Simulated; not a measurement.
# Si3Pt9Li3, PBE: a self-consistent calculation at fixed positions

Program: an electronic-structure code (development build), plane waves with its own PAW datasets. The cell is a known structure type with other elements put in, at an estimated volume. It was generated, and needn't be a real material.

## Input

Lengths are in Å, energies in eV and positions fractional. Keys for the starting density, mixing and convergence are left out.

```yaml
crystal:
  lattice:
    - [4.886659, 8.463941, 0.0]
    - [-4.886659, 8.463941, 0.0]
    - [0.0, 0.0, 2.929033]
  atoms:
    - { symbol: Si, position: [0.0, 0.0, 0.5] }
    - { symbol: Si, position: [0.3333, 0.3334, 0.0] }
    - { symbol: Si, position: [0.6667, 0.6666, 0.0] }
    - { symbol: Pt, position: [0.5169, 0.3212, 0.5] }
    - { symbol: Pt, position: [0.3212, 0.1619, 0.5] }
    - { symbol: Pt, position: [0.1619, 0.5169, 0.5] }
    - { symbol: Pt, position: [0.8381, 0.6788, 0.5] }
    - { symbol: Pt, position: [0.4831, 0.8381, 0.5] }
    - { symbol: Pt, position: [0.6788, 0.4831, 0.5] }
    - { symbol: Li, position: [0.3314, 0.6686, 0.0] }
    - { symbol: Li, position: [0.6686, 0.0, 0.0] }
    - { symbol: Li, position: [0.0, 0.3314, 0.0] }
    - { symbol: Pt, position: [0.8221, 0.1779, 0.0] }
    - { symbol: Pt, position: [0.1779, 0.0, 0.0] }
    - { symbol: Pt, position: [0.0, 0.8221, 0.0] }
kpoints:
  mp_grid: { grid: [2, 2, 6], shift: [0.0, 0.0, 0.0] }
magnetization:
  spin_polarized: false
scf:
  occupations: { method: fermi_dirac, width: 0.0347 }
  lower_state_search: "off"
hamiltonian:
  pseudopotentials: { kind: paw }
  xc: pbe
basis:
  ecutwfc: 420
```

## Result

- Free energy: -115236.2816 eV per cell, -7682.4188 eV per atom (its zero depends on the PAW datasets)
- Energy extrapolated to zero smearing: -115236.2661 eV per cell
- Valence electrons: 183
- k-points at the start of the run: 12
- Spin: not polarised

Electrons near each atom are the smooth valence density's integral over a sphere (radii in Å: Si 1.40, Pt 1.40, Li 1.40). The spheres may overlap, only waves up to 11 Å⁻¹ are summed, and the values aren't ionic charges.

| Atom | Electrons |
|---|---|
| Si 1 | 4.96 |
| Si 2 | 4.99 |
| Si 3 | 4.99 |
| Pt 4 | 17.16 |
| Pt 5 | 17.16 |
| Pt 6 | 17.16 |
| Pt 7 | 17.16 |
| Pt 8 | 17.16 |
| Pt 9 | 17.16 |
| Li 10 | 2.53 |
| Li 11 | 2.53 |
| Li 12 | 2.53 |
| Pt 13 | 17.16 |
| Pt 14 | 17.16 |
| Pt 15 | 17.16 |

Long-wave Fourier components of the smooth valence density, as its integral over the cell times exp(-iG·r), in electrons:

| h k l | d, Å | Re | Im |
|---|---|---|---|
| 0 1 0 | 8.464 | 1.28 | 0.00 |
| 1 0 0 | 8.464 | 1.28 | 0.00 |
| 1 1 0 | 8.464 | 1.28 | 0.00 |
| 1 -1 0 | 4.887 | 15.5 | -38.0 |
| 1 2 0 | 4.887 | 15.5 | -38.0 |
| 2 1 0 | 4.887 | 15.5 | 38.0 |
| 0 2 0 | 4.232 | -5.93 | 0.00 |
| 2 0 0 | 4.232 | -5.94 | 0.00 |
| 2 2 0 | 4.232 | -5.94 | 0.00 |
| 1 3 0 | 3.199 | 4.15 | -1.05 |
| 1 -2 0 | 3.199 | 4.15 | -1.05 |
| 2 -1 0 | 3.199 | 4.16 | -1.05 |
| 2 3 0 | 3.199 | 4.16 | -1.05 |
| 3 1 0 | 3.199 | 4.16 | 1.05 |

This state isn't known to be the ground state.
